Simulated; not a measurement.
# Sr3P2, r2SCAN: a self-consistent calculation at fixed positions

Program: an electronic-structure code (development build), plane waves with its own PAW datasets. The cell is a known structure type with other elements put in, at an estimated volume, with no exact symmetry. It was generated, and needn't be a real material.

## Input

Lengths are in Å, energies in eV and positions fractional. Keys for the starting density, mixing and convergence are left out.

```yaml
crystal:
  lattice:
    - [5.04412895, 0.01919575, 0.1005005]
    - [0.01919575, 5.0428639, -0.04124907]
    - [0.1005005, -0.04124907, 5.09813504]
  atoms:
    - { symbol: Sr, position: [0.010349, 0.493558, 0.500596] }
    - { symbol: Sr, position: [0.504537, 0.003977, 0.504031] }
    - { symbol: Sr, position: [0.504313, 0.497749, 0.007066] }
    - { symbol: P, position: [0.495813, 0.495939, 0.492472] }
    - { symbol: P, position: [0.003911, 0.999562, 0.996136] }
kpoints:
  mp_grid: { grid: [4, 4, 4], shift: [0.0, 0.0, 0.5] }
magnetization:
  spin_polarized: false
scf:
  occupations: { method: gaussian, width: 0.1242 }
  lower_state_search: "off"
hamiltonian:
  pseudopotentials: { kind: paw }
  xc: r2scan
basis:
  ecutwfc: 500
```

## Result

- Free energy: -12185.0485 eV per cell, -2437.0097 eV per atom (its zero depends on the PAW datasets)
- Energy extrapolated to zero smearing: -12185.0485 eV per cell
- Valence electrons: 40
- k-points at the start of the run: 32
- Spin: not polarised

Electrons near each atom are the smooth valence density's integral over a sphere (radii in Å: Sr 1.40, P 1.39). The spheres may overlap, only waves up to 11 Å⁻¹ are summed, and the values aren't ionic charges.

| Atom | Electrons |
|---|---|
| Sr 1 | 8.31 |
| Sr 2 | 8.30 |
| Sr 3 | 8.28 |
| P 4 | 5.34 |
| P 5 | 4.23 |

Long-wave Fourier components of the smooth valence density, as its integral over the cell times exp(-iG·r), in electrons:

| h k l | d, Å | Re | Im |
|---|---|---|---|
| 0 0 1 | 5.095 | -7.38 | -0.21 |
| 0 1 0 | 5.042 | -7.35 | -0.67 |
| 1 0 0 | 5.041 | -7.36 | -0.27 |
| 1 0 1 | 3.657 | -0.10 | 0.72 |
| 0 1 -1 | 3.614 | -0.15 | -0.21 |
| 1 1 0 | 3.579 | -0.19 | 0.46 |
| 0 1 1 | 3.555 | -0.23 | 0.93 |
| 1 -1 0 | 3.551 | -0.21 | 0.31 |
| 1 0 -1 | 3.514 | -0.27 | 0.04 |
| 1 -1 1 | 2.969 | 13.5 | -1.13 |
| 1 1 1 | 2.952 | 13.5 | -0.95 |
| 1 1 -1 | 2.906 | 13.2 | -0.16 |
| 1 -1 -1 | 2.860 | 13.0 | -0.33 |
| 0 0 2 | 2.547 | 13.4 | -0.32 |

This state isn't known to be the ground state.
